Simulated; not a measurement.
# DyBi2P2O8, a composed functional: a self-consistent calculation at fixed positions

Program: an electronic-structure code (development build), plane waves with its own PAW datasets. The cell is a known structure type with other elements put in, at an estimated volume. It was generated, and needn't be a real material.

## Input

Lengths are in Å, energies in eV and positions fractional. Keys for the starting density, mixing and convergence are left out.

```yaml
crystal:
  lattice:
    - [5.100052, 0.0, 0.0]
    - [2.03596, 5.570751, 0.0]
    - [0.457317, 1.895603, 6.873303]
  atoms:
    - { symbol: Dy, position: [0.0, 0.0, 0.0] }
    - { symbol: Bi, position: [0.2932, 0.28014, 0.31066] }
    - { symbol: Bi, position: [0.7068, 0.71986, 0.68934] }
    - { symbol: P, position: [0.37203, 0.3199, 0.78682] }
    - { symbol: P, position: [0.62797, 0.6801, 0.21318] }
    - { symbol: O, position: [0.798, 0.3928, 0.3243] }
    - { symbol: O, position: [0.202, 0.6072, 0.6757] }
    - { symbol: O, position: [0.311, 0.6921, 0.1636] }
    - { symbol: O, position: [0.689, 0.3079, 0.8364] }
    - { symbol: O, position: [0.2297, 0.2256, 0.9932] }
    - { symbol: O, position: [0.7703, 0.7744, 0.0068] }
    - { symbol: O, position: [0.3801, 0.1346, 0.6523] }
    - { symbol: O, position: [0.6199, 0.8654, 0.3477] }
kpoints:
  mp_grid: { grid: [4, 4, 3], shift: [0.5, 0.5, 0.0] }
magnetization:
  spin_polarized: false
scf:
  occupations: { method: fermi_dirac }
  lower_state_search: "off"
hamiltonian:
  pseudopotentials: { kind: paw }
  xc: { exchange: { slater: 0.88, rpbe: 0.12 }, correlation: lyp }
total_charge: 2
basis:
  ecutwfc: 420
```

## Result

- Free energy: -40247.3072 eV per cell, -3095.9467 eV per atom (its zero depends on the PAW datasets)
- Energy extrapolated to zero smearing: -40246.8733 eV per cell
- Valence electrons: 106
- k-points at the start of the run: 24
- Spin: not polarised

Electrons near each atom are the smooth valence density's integral over a sphere (radii in Å: Dy 1.40, Bi 1.40, P 1.39, O 0.95). The spheres may overlap, only waves up to 11 Å⁻¹ are summed, and the values aren't ionic charges.

| Atom | Electrons |
|---|---|
| Dy 1 | 18.36 |
| Bi 2 | 12.43 |
| Bi 3 | 12.43 |
| P 4 | 7.81 |
| P 5 | 7.81 |
| O 6 | 5.66 |
| O 7 | 5.66 |
| O 8 | 5.76 |
| O 9 | 5.76 |
| O 10 | 5.79 |
| O 11 | 5.79 |
| O 12 | 5.70 |
| O 13 | 5.70 |

Long-wave Fourier components of the smooth valence density, as its integral over the cell times exp(-iG·r), in electrons:

| h k l | d, Å | Re | Im |
|---|---|---|---|
| 0 0 1 | 6.873 | 15.7 | 0.00 |
| 0 1 0 | 5.370 | 5.90 | 0.00 |
| 0 1 1 | 4.913 | 11.3 | 0.00 |
| 1 0 0 | 4.788 | -1.27 | 0.00 |
| 1 1 0 | 4.389 | -11.4 | 0.00 |
| 1 1 1 | 4.061 | 15.2 | 0.00 |
| 1 0 -1 | 3.989 | 25.9 | 0.00 |
| 1 0 1 | 3.871 | 10.7 | 0.00 |
| 0 1 -1 | 3.773 | 19.2 | 0.00 |
| 0 0 2 | 3.437 | -6.09 | 0.00 |
| 1 1 -1 | 3.419 | 23.8 | 0.00 |
| 0 1 2 | 3.324 | 42.4 | 0.00 |
| 1 -1 0 | 3.091 | 27.0 | 0.00 |
| 1 -1 -1 | 3.022 | 8.66 | 0.00 |

This state isn't known to be the ground state.
